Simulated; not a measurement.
# GdB4Co6, PBE: a self-consistent calculation at fixed positions

Program: an electronic-structure code (development build), plane waves with its own PAW datasets. The cell is a crystal's, with a point defect. It was generated, and needn't be a real material.

## Input

Lengths are in Å, energies in eV and positions fractional. Keys for the starting density, mixing and convergence are left out.

```yaml
crystal:
  lattice:
    - [2.496691, 4.390876, 0.005488]
    - [-2.563526, 4.433258, 3.075534]
    - [2.530961, -4.406866, 3.010188]
  atoms:
    - { symbol: Gd, position: [0.995944, 0.98968, 0.009424] }
    - { symbol: B, position: [0.339103, 0.689183, 0.343168] }
    - { symbol: B, position: [0.343012, 0.172751, 0.827717] }
    - { symbol: B, position: [0.648096, 0.8408, 0.188109] }
    - { symbol: B, position: [0.679281, 0.332625, 0.671932] }
    - { symbol: Co, position: [0.509636, 0.507262, 0.004923] }
    - { symbol: Co, position: [0.489904, 0.996483, 0.480532] }
    - { symbol: Co, position: [0.4776, 0.227791, 0.231951] }
    - { symbol: Co, position: [0.501676, 0.739012, 0.73288] }
    - { symbol: Co, position: [0.03025, 0.484191, 0.008325] }
    - { symbol: Co, position: [0.041026, 0.999449, 0.501762] }
kpoints:
  mp_grid: { grid: [4, 4, 4], shift: [0.5, 0.5, 0.5] }
magnetization:
  spin_polarized: false
scf:
  occupations: { method: fermi_dirac }
  lower_state_search: "off"
hamiltonian:
  pseudopotentials: { kind: paw }
  xc: pbe
basis:
  ecutwfc: 420
```

## Result

- Free energy: -40706.0696 eV per cell, -3700.5518 eV per atom (its zero depends on the PAW datasets)
- Energy extrapolated to zero smearing: -40705.5074 eV per cell
- Valence electrons: 132
- k-points at the start of the run: 32
- Spin: not polarised

Electrons near each atom are the smooth valence density's integral over a sphere (radii in Å: Gd 1.40, B 1.15, Co 1.39). The spheres may overlap, only waves up to 11 Å⁻¹ are summed, and the values aren't ionic charges.

| Atom | Electrons |
|---|---|
| Gd 1 | 15.90 |
| B 2 | 3.08 |
| B 3 | 2.96 |
| B 4 | 3.03 |
| B 5 | 2.76 |
| Co 6 | 17.12 |
| Co 7 | 17.43 |
| Co 8 | 17.09 |
| Co 9 | 17.03 |
| Co 10 | 17.06 |
| Co 11 | 17.24 |

Long-wave Fourier components of the smooth valence density, as its integral over the cell times exp(-iG·r), in electrons:

| h k l | d, Å | Re | Im |
|---|---|---|---|
| 0 1 0 | 5.037 | 15.8 | 0.69 |
| 0 0 1 | 4.973 | 14.0 | -3.78 |
| 1 1 -1 | 4.405 | -18.5 | 2.90 |
| 0 1 -1 | 4.399 | -20.1 | 0.79 |
| 1 0 0 | 4.356 | -20.5 | -8.08 |
| 1 1 0 | 3.890 | 9.01 | -4.81 |
| 1 0 -1 | 3.882 | 14.9 | 1.75 |
| 0 1 1 | 3.043 | -58.9 | -7.46 |
| 1 2 -1 | 2.942 | 7.04 | 6.90 |
| 1 1 -2 | 2.913 | 12.8 | 0.59 |
| 1 -1 0 | 2.909 | 10.8 | -0.74 |
| 1 0 1 | 2.887 | 8.06 | 3.20 |
| 0 2 -1 | 2.656 | 10.4 | 4.69 |
| 0 1 -2 | 2.628 | 8.31 | -3.11 |

This state isn't known to be the ground state.
